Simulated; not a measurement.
# Si3C2Y2, r2SCAN: a self-consistent calculation at fixed positions

Program: an electronic-structure code (development build), plane waves with its own PAW datasets. The cell is a known structure type with other elements put in, at an estimated volume. It was generated, and needn't be a real material.

## Input

Lengths are in Å, energies in eV and positions fractional. Keys for the starting density, mixing and convergence are left out.

```yaml
crystal:
  lattice:
    - [3.675243, 0.0, 0.0]
    - [1.837621, -7.428739, 0.0]
    - [0.0, 0.0, -3.919179]
  atoms:
    - { symbol: Si, position: [0.0, 0.0, 0.0] }
    - { symbol: C, position: [0.1048, 0.7904, 0.0] }
    - { symbol: C, position: [0.8952, 0.2096, 0.0] }
    - { symbol: Si, position: [0.2175, 0.565, 0.0] }
    - { symbol: Si, position: [0.7825, 0.435, 0.0] }
    - { symbol: "Y", position: [0.36452, 0.27096, 0.5] }
    - { symbol: "Y", position: [0.63548, 0.72904, 0.5] }
kpoints:
  mp_grid: { grid: [5, 3, 5], shift: [0.5, 0.5, 0.0] }
magnetization:
  spin_polarized: false
scf:
  occupations: { method: fermi_dirac }
  lower_state_search: "off"
hamiltonian:
  pseudopotentials: { kind: paw }
  xc: r2scan
basis:
  ecutwfc: 500
```

## Result

- Free energy: -10138.6324 eV per cell, -1448.3761 eV per atom (its zero depends on the PAW datasets)
- Energy extrapolated to zero smearing: -10138.5966 eV per cell
- Valence electrons: 42
- k-points at the start of the run: 24
- Spin: not polarised

Electrons near each atom are the smooth valence density's integral over a sphere (radii in Å: Si 1.40, C 1.06, Y 1.40). The spheres may overlap, only waves up to 11 Å⁻¹ are summed, and the values aren't ionic charges.

| Atom | Electrons |
|---|---|
| Si 1 | 5.03 |
| C 2 | 4.37 |
| C 3 | 4.37 |
| Si 4 | 4.84 |
| Si 5 | 4.84 |
| Y 6 | 8.94 |
| Y 7 | 8.94 |

Long-wave Fourier components of the smooth valence density, as its integral over the cell times exp(-iG·r), in electrons:

| h k l | d, Å | Re | Im |
|---|---|---|---|
| 0 1 0 | 7.429 | -3.46 | 0.00 |
| 0 0 1 | 3.919 | -1.78 | 0.00 |
| 0 2 0 | 3.714 | -13.4 | 0.00 |
| 1 1 0 | 3.568 | -1.50 | 0.00 |
| 1 0 0 | 3.568 | -1.51 | 0.00 |
| 0 1 1 | 3.466 | 1.62 | 0.00 |
| 0 1 -1 | 3.466 | 1.62 | 0.00 |
| 1 2 0 | 2.951 | 6.51 | 0.00 |
| 1 -1 0 | 2.951 | 6.51 | 0.00 |
| 0 2 1 | 2.696 | 6.73 | 0.00 |
| 0 2 -1 | 2.696 | 6.73 | 0.00 |
| 1 0 1 | 2.638 | 10.3 | 0.00 |
| 1 0 -1 | 2.638 | 10.3 | 0.00 |
| 1 1 1 | 2.638 | 10.3 | 0.00 |

This state isn't known to be the ground state.
